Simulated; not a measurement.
# Au3Cd3Dy3, PBE: a self-consistent calculation at fixed positions

Program: an electronic-structure code (development build), plane waves with its own PAW datasets. The cell is a known structure type with other elements put in, then strained and with its atoms displaced. It was generated, and needn't be a real material.

## Input

Lengths are in Å, energies in eV and positions fractional. Keys for the starting density, mixing and convergence are left out.

```yaml
crystal:
  lattice:
    - [7.682333, -0.018803, -0.033028]
    - [-3.857451, 6.581778, 0.021441]
    - [-0.017297, 0.00298, 3.98693]
  atoms:
    - { symbol: Au, position: [0.995043, 0.99954, 0.986978] }
    - { symbol: Cd, position: [0.764338, 0.987072, 0.523704] }
    - { symbol: Cd, position: [0.251913, 0.26212, 0.472293] }
    - { symbol: Cd, position: [0.987792, 0.752399, 0.478925] }
    - { symbol: Au, position: [0.334535, 0.685542, 0.491785] }
    - { symbol: Au, position: [0.679664, 0.339585, 0.502017] }
    - { symbol: Dy, position: [0.394436, 0.990511, 0.004235] }
    - { symbol: Dy, position: [0.58727, 0.597849, 0.97955] }
    - { symbol: Dy, position: [0.023199, 0.396227, 0.006862] }
kpoints:
  mp_grid: { grid: [3, 3, 5], shift: [0.0, 0.0, 0.5] }
magnetization:
  spin_polarized: false
scf:
  occupations: { method: fermi_dirac }
  lower_state_search: "off"
hamiltonian:
  pseudopotentials: { kind: paw }
  xc: pbe
basis:
  ecutwfc: 420
```

## Result

- Free energy: -96022.1526 eV per cell, -10669.1281 eV per atom (its zero depends on the PAW datasets)
- Energy extrapolated to zero smearing: -96020.9657 eV per cell
- Valence electrons: 177
- k-points at the start of the run: 23
- Spin: not polarised

Electrons near each atom are the smooth valence density's integral over a sphere (radii in Å: Au 1.40, Cd 1.40, Dy 1.40). The spheres may overlap, only waves up to 11 Å⁻¹ are summed, and the values aren't ionic charges.

| Atom | Electrons |
|---|---|
| Au 1 | 18.10 |
| Cd 2 | 18.95 |
| Cd 3 | 18.88 |
| Cd 4 | 18.88 |
| Au 5 | 17.96 |
| Au 6 | 17.88 |
| Dy 7 | 17.88 |
| Dy 8 | 17.89 |
| Dy 9 | 17.90 |

Long-wave Fourier components of the smooth valence density, as its integral over the cell times exp(-iG·r), in electrons:

| h k l | d, Å | Re | Im |
|---|---|---|---|
| 1 -1 0 | 6.647 | 11.4 | 4.63 |
| 1 0 0 | 6.618 | 9.09 | -1.70 |
| 0 1 0 | 6.572 | 7.34 | 3.36 |
| 0 0 1 | 3.987 | -16.2 | -0.98 |
| 2 -1 0 | 3.841 | 13.0 | 6.58 |
| 1 -2 0 | 3.814 | 5.67 | 0.75 |
| 1 1 0 | 3.798 | 7.42 | -1.01 |
| 1 -1 -1 | 3.431 | 5.41 | 1.59 |
| 1 0 -1 | 3.425 | 7.27 | -2.47 |
| 0 1 1 | 3.411 | 1.81 | 0.39 |
| 1 -1 1 | 3.407 | -0.92 | 4.64 |
| 0 1 -1 | 3.406 | 4.55 | -4.07 |
| 1 0 1 | 3.405 | -5.85 | -6.79 |
| 2 -2 0 | 3.323 | 8.02 | 5.07 |

This state isn't known to be the ground state.
